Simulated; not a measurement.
# S4Nb2Sn2, r2SCAN50: a self-consistent calculation at fixed positions

Program: an electronic-structure code (development build), plane waves with its own PAW datasets. The cell matches entry 1524323 of the Crystallography Open Database, at 0.996 times its volume per atom.

## Input

Lengths are in Å, energies in eV and positions fractional. Keys for the starting density, mixing and convergence are left out.

```yaml
crystal:
  lattice:
    - [3.319258, 0.0, 0.0]
    - [-1.659629, 2.874563, 0.0]
    - [0.0, 0.0, 17.345221]
  atoms:
    - { symbol: S, position: [0.0, 0.0, 0.16] }
    - { symbol: S, position: [0.0, 0.0, 0.66] }
    - { symbol: S, position: [0.0, 0.0, 0.34] }
    - { symbol: S, position: [0.0, 0.0, 0.84] }
    - { symbol: Nb, position: [0.3333, 0.6667, 0.25] }
    - { symbol: Nb, position: [0.6666, 0.3333, 0.75] }
    - { symbol: Sn, position: [0.0, 0.0, 0.0] }
    - { symbol: Sn, position: [0.0, 0.0, 0.5] }
kpoints:
  mp_grid: { grid: [4, 4, 1], shift: [0, 0, 0] }
magnetization:
  spin_polarized: false
scf:
  occupations: { method: fermi_dirac }
hamiltonian:
  pseudopotentials: { kind: paw }
  xc: r2scan50
basis:
  ecutwfc: 500
```

## Result

The hybrid ran on the mesh above. Its free energy and density were then corrected to a 6×6×1 mesh, by adding the change that an r2SCAN run showed between the two meshes.

- Free energy: -24829.6401 eV per cell, -3103.7050 eV per atom (its zero depends on the PAW datasets)
- Valence electrons: 78
- k-points at the start of the run: 7
- Spin: not polarised

Electrons near each atom are the smooth valence density's integral over a sphere (radii in Å: S 1.32, Nb 1.40, Sn 1.40). The spheres may overlap, only waves up to 11 Å⁻¹ are summed, and the values aren't ionic charges.

| Atom | Electrons |
|---|---|
| S 1 | 5.56 |
| S 2 | 5.56 |
| S 3 | 5.56 |
| S 4 | 5.56 |
| Nb 5 | 11.41 |
| Nb 6 | 11.41 |
| Sn 7 | 12.03 |
| Sn 8 | 12.03 |

Long-wave Fourier components of the smooth valence density, as its integral over the cell times exp(-iG·r), in electrons:

| h k l | d, Å | Re | Im |
|---|---|---|---|
| 0 0 2 | 8.673 | -7.29 | 0.00 |
| 0 0 4 | 4.336 | 28.7 | 0.00 |
| 0 0 6 | 2.891 | 12.7 | 0.00 |
| 0 1 0 | 2.875 | 18.9 | 0.00 |
| 1 0 0 | 2.875 | 18.9 | 0.00 |
| 1 -1 0 | 2.875 | 18.9 | 0.00 |
| 0 1 1 | 2.836 | 10.8 | 0.00 |
| 0 1 -1 | 2.836 | -10.8 | 0.00 |
| 1 0 1 | 2.836 | -10.8 | 0.00 |
| 1 0 -1 | 2.836 | 10.8 | 0.00 |
| 1 -1 1 | 2.836 | 10.8 | 0.00 |
| 1 -1 -1 | 2.836 | -10.8 | 0.00 |
| 0 1 2 | 2.729 | 17.1 | 0.00 |
| 0 1 -2 | 2.729 | 17.1 | 0.00 |

This state isn't known to be the ground state.
